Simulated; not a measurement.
# Ag6Se4Rb2, r2SCAN: a self-consistent calculation at fixed positions

Program: an electronic-structure code (development build), plane waves with its own PAW datasets. The cell is strained, with displaced atoms. It was generated, and needn't be a real material.

## Input

Lengths are in Å, energies in eV and positions fractional. Keys for the starting density, mixing and convergence are left out.

```yaml
crystal:
  lattice:
    - [-0.06009, 4.56495, 0.062404]
    - [8.553936, -2.396015, 0.151116]
    - [3.497627, -0.163556, -8.317125]
  atoms:
    - { symbol: Ag, position: [0.999324, 0.085902, 0.589505] }
    - { symbol: Ag, position: [0.936749, 0.913447, 0.39133] }
    - { symbol: Se, position: [0.491491, 0.060524, 0.7901] }
    - { symbol: Se, position: [0.435964, 0.923729, 0.201275] }
    - { symbol: Ag, position: [0.5956, 0.203529, 0.373453] }
    - { symbol: Ag, position: [0.459453, 0.793198, 0.639099] }
    - { symbol: Ag, position: [0.689803, 0.395455, 0.528485] }
    - { symbol: Ag, position: [0.289705, 0.620988, 0.45627] }
    - { symbol: Se, position: [0.229721, 0.373334, 0.291653] }
    - { symbol: Se, position: [0.751388, 0.581247, 0.693199] }
    - { symbol: Rb, position: [0.067144, 0.305106, 0.928621] }
    - { symbol: Rb, position: [0.850423, 0.707932, 0.045123] }
kpoints:
  mp_grid: { grid: [4, 3, 2], shift: [0.0, 0.0, 0.0] }
magnetization:
  spin_polarized: false
scf:
  occupations: { method: methfessel_paxton, width: 0.2785 }
  lower_state_search: "off"
hamiltonian:
  pseudopotentials: { kind: paw }
  xc: r2scan
basis:
  ecutwfc: 500
```

## Result

- Free energy: -74096.4788 eV per cell, -6174.7066 eV per atom (its zero depends on the PAW datasets)
- Energy extrapolated to zero smearing: -74096.4849 eV per cell
- Valence electrons: 196
- k-points at the start of the run: 14
- Spin: not polarised

Electrons near each atom are the smooth valence density's integral over a sphere (radii in Å: Ag 1.40, Se 1.40, Rb 1.40). The spheres may overlap, only waves up to 11 Å⁻¹ are summed, and the values aren't ionic charges.

| Atom | Electrons |
|---|---|
| Ag 1 | 17.96 |
| Ag 2 | 17.94 |
| Se 3 | 14.86 |
| Se 4 | 14.89 |
| Ag 5 | 18.09 |
| Ag 6 | 18.03 |
| Ag 7 | 18.07 |
| Ag 8 | 17.99 |
| Se 9 | 15.00 |
| Se 10 | 15.05 |
| Rb 11 | 7.46 |
| Rb 12 | 7.45 |

Long-wave Fourier components of the smooth valence density, as its integral over the cell times exp(-iG·r), in electrons:

| h k l | d, Å | Re | Im |
|---|---|---|---|
| 0 0 1 | 8.387 | -74.1 | -1.49 |
| 0 1 0 | 7.928 | 12.5 | -0.30 |
| 0 1 1 | 7.240 | -3.76 | -0.45 |
| 0 1 -1 | 4.928 | 14.3 | 3.82 |
| 0 1 2 | 4.443 | 8.33 | 1.22 |
| 1 -1 0 | 4.401 | -9.54 | 3.62 |
| 1 0 0 | 4.368 | -22.1 | 6.89 |
| 0 2 1 | 4.235 | 31.0 | 11.0 |
| 0 0 2 | 4.194 | -0.88 | 2.21 |
| 1 -1 -1 | 4.122 | -12.2 | -3.43 |
| 1 0 1 | 3.998 | -15.8 | -12.7 |
| 0 2 0 | 3.964 | 7.20 | 3.36 |
| 1 0 -1 | 3.762 | 23.3 | -3.97 |
| 1 -1 1 | 3.705 | 1.29 | -4.19 |

This state isn't known to be the ground state.
